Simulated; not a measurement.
# V2O2, r2SCAN with spin-orbit coupling: a self-consistent calculation at fixed positions

Program: an electronic-structure code (development build), plane waves with its own PAW datasets. The cell is a known structure type with other elements put in, at an estimated volume. It was generated, and needn't be a real material.

## Input

Lengths are in Å, energies in eV and positions fractional. Keys for the starting density, mixing and convergence are left out.

```yaml
crystal:
  lattice:
    - [2.950599, 0.0, 0.0]
    - [0.0, 2.950599, 0.0]
    - [0.0, 0.0, 10.228744]
  atoms:
    - { symbol: V, position: [0.0, 0.0, 0.0], spin: 2, spin_axis: [1.0, 0.0, 0.0] }
    - { symbol: V, position: [0.0, 0.0, 0.5], spin: 2, spin_axis: [1.0, 0.0, 0.0] }
    - { symbol: O, position: [0.5, 0.5, 0.25] }
    - { symbol: O, position: [0.5, 0.5, 0.75] }
kpoints:
  mp_grid: { grid: [6, 6, 2], shift: [0.0, 0.0, 0.5] }
magnetization:
  noncollinear: true
  spin_orbit: true
scf:
  occupations: { method: fermi_dirac }
hamiltonian:
  pseudopotentials: { kind: paw_fr }
  xc: r2scan
basis:
  ecutwfc: 500
```

## Result

- Free energy: -6957.4185 eV per cell, -1739.3546 eV per atom (its zero depends on the PAW datasets)
- Energy extrapolated to zero smearing: -6957.3948 eV per cell
- Valence electrons: 38
- k-points at the start of the run: 16
- Spin: spinor wavefunctions
- Total spin moment of the cell: about (9.6, 0.0, 0.0) μB

Electrons near each atom are the smooth valence density's integral over a sphere (radii in Å: V 1.40, O 0.95). The spheres may overlap, only waves up to 11 Å⁻¹ are summed, and the values aren't ionic charges. The spin moments are the program's own, under a smooth weight round each atom that overlaps its neighbours', so an atom can show some of a neighbour's spin and they needn't add up to the total.

| Atom | Electrons | Spin moment (x, y, z), μB |
|---|---|---|
| V 1 | 11.50 | 2.73, 0.00, 0.00 |
| V 2 | 11.50 | 2.73, 0.00, 0.00 |
| O 3 | 5.20 | 1.21, 0.00, 0.00 |
| O 4 | 5.20 | 1.21, 0.00, 0.00 |

Long-wave Fourier components of the smooth valence density, as the integral over the cell of the density times exp(-iG·r), in electrons:

| h k l | d, Å | Re | Im |
|---|---|---|---|
| 0 0 2 | 5.114 | 10.5 | 0.00 |
| 0 1 0 | 2.951 | 7.55 | 0.00 |
| 1 0 0 | 2.951 | 7.55 | 0.00 |
| 0 0 4 | 2.557 | 22.7 | 0.00 |
| 0 1 2 | 2.556 | 22.4 | 0.00 |
| 0 1 -2 | 2.556 | 22.4 | 0.00 |
| 1 0 2 | 2.556 | 22.4 | 0.00 |
| 1 0 -2 | 2.556 | 22.4 | 0.00 |
| 1 1 0 | 2.086 | 18.2 | 0.00 |
| 1 -1 0 | 2.086 | 18.2 | 0.00 |
| 0 1 4 | 1.932 | 6.14 | 0.00 |
| 0 1 -4 | 1.932 | 6.14 | 0.00 |
| 1 0 4 | 1.932 | 6.14 | 0.00 |
| 1 0 -4 | 1.932 | 6.14 | 0.00 |

A later search on this cell and these settings reached a state 1.6 meV per atom lower, so the state above isn't the ground state.
